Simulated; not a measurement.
# SmCu5, r2SCANh: a self-consistent calculation at fixed positions

Program: an electronic-structure code (development build), plane waves with its own PAW datasets. The cell matches entry 1524505 of the Crystallography Open Database, at 1.019 times its volume per atom.

## Input

Lengths are in Å, energies in eV and positions fractional. Keys for the starting density, mixing and convergence are left out.

```yaml
crystal:
  lattice:
    - [2.552823, 4.421615, 0.0]
    - [-2.552823, 4.421615, 0.0]
    - [0.0, 0.0, 4.124564]
  atoms:
    - { symbol: Sm, position: [0.0, 0.0, 0.0] }
    - { symbol: Cu, position: [0.3333, 0.3334, 0.0] }
    - { symbol: Cu, position: [0.6666, 0.6667, 0.0] }
    - { symbol: Cu, position: [0.5, 0.5, 0.5] }
    - { symbol: Cu, position: [0.5, 0.0, 0.5] }
    - { symbol: Cu, position: [0.0, 0.5, 0.5] }
kpoints:
  mp_grid: { grid: [2, 2, 3], shift: [0, 0, 0] }
magnetization:
  spin_polarized: false
scf:
  occupations: { method: fermi_dirac }
hamiltonian:
  pseudopotentials: { kind: paw }
  xc: r2scanh
basis:
  ecutwfc: 500
```

## Result

The hybrid ran on the mesh above. Its free energy and density were then corrected to a 4×4×5 mesh, by adding the change that an r2SCAN run showed between the two meshes.

- Free energy: -41403.8748 eV per cell, -6900.6458 eV per atom (its zero depends on the PAW datasets)
- Valence electrons: 111
- Spin: not polarised

Electrons near each atom are the smooth valence density's integral over a sphere (radii in Å: Sm 1.40, Cu 1.40). The spheres may overlap, only waves up to 11 Å⁻¹ are summed, and the values aren't ionic charges.

| Atom | Electrons |
|---|---|
| Sm 1 | 13.80 |
| Cu 2 | 18.70 |
| Cu 3 | 18.70 |
| Cu 4 | 18.71 |
| Cu 5 | 18.72 |
| Cu 6 | 18.72 |

Long-wave Fourier components of the smooth valence density, as its integral over the cell times exp(-iG·r), in electrons:

| h k l | d, Å | Re | Im |
|---|---|---|---|
| 0 1 0 | 4.422 | -21.8 | 0.01 |
| 1 0 0 | 4.422 | -21.8 | -0.01 |
| 1 1 0 | 4.422 | -21.8 | 0.00 |
| 0 0 1 | 4.125 | -5.16 | 0.00 |
| 0 1 1 | 3.016 | 8.77 | 0.00 |
| 0 1 -1 | 3.016 | 8.77 | 0.00 |
| 1 0 1 | 3.016 | 8.77 | 0.00 |
| 1 0 -1 | 3.016 | 8.77 | 0.00 |
| 1 1 1 | 3.016 | 8.77 | 0.00 |
| 1 1 -1 | 3.016 | 8.77 | 0.00 |
| 1 -1 0 | 2.553 | 20.8 | 0.02 |
| 1 2 0 | 2.553 | 20.8 | -0.01 |
| 2 1 0 | 2.553 | 20.8 | 0.01 |
| 0 2 0 | 2.211 | 30.6 | 0.01 |

This state isn't known to be the ground state.
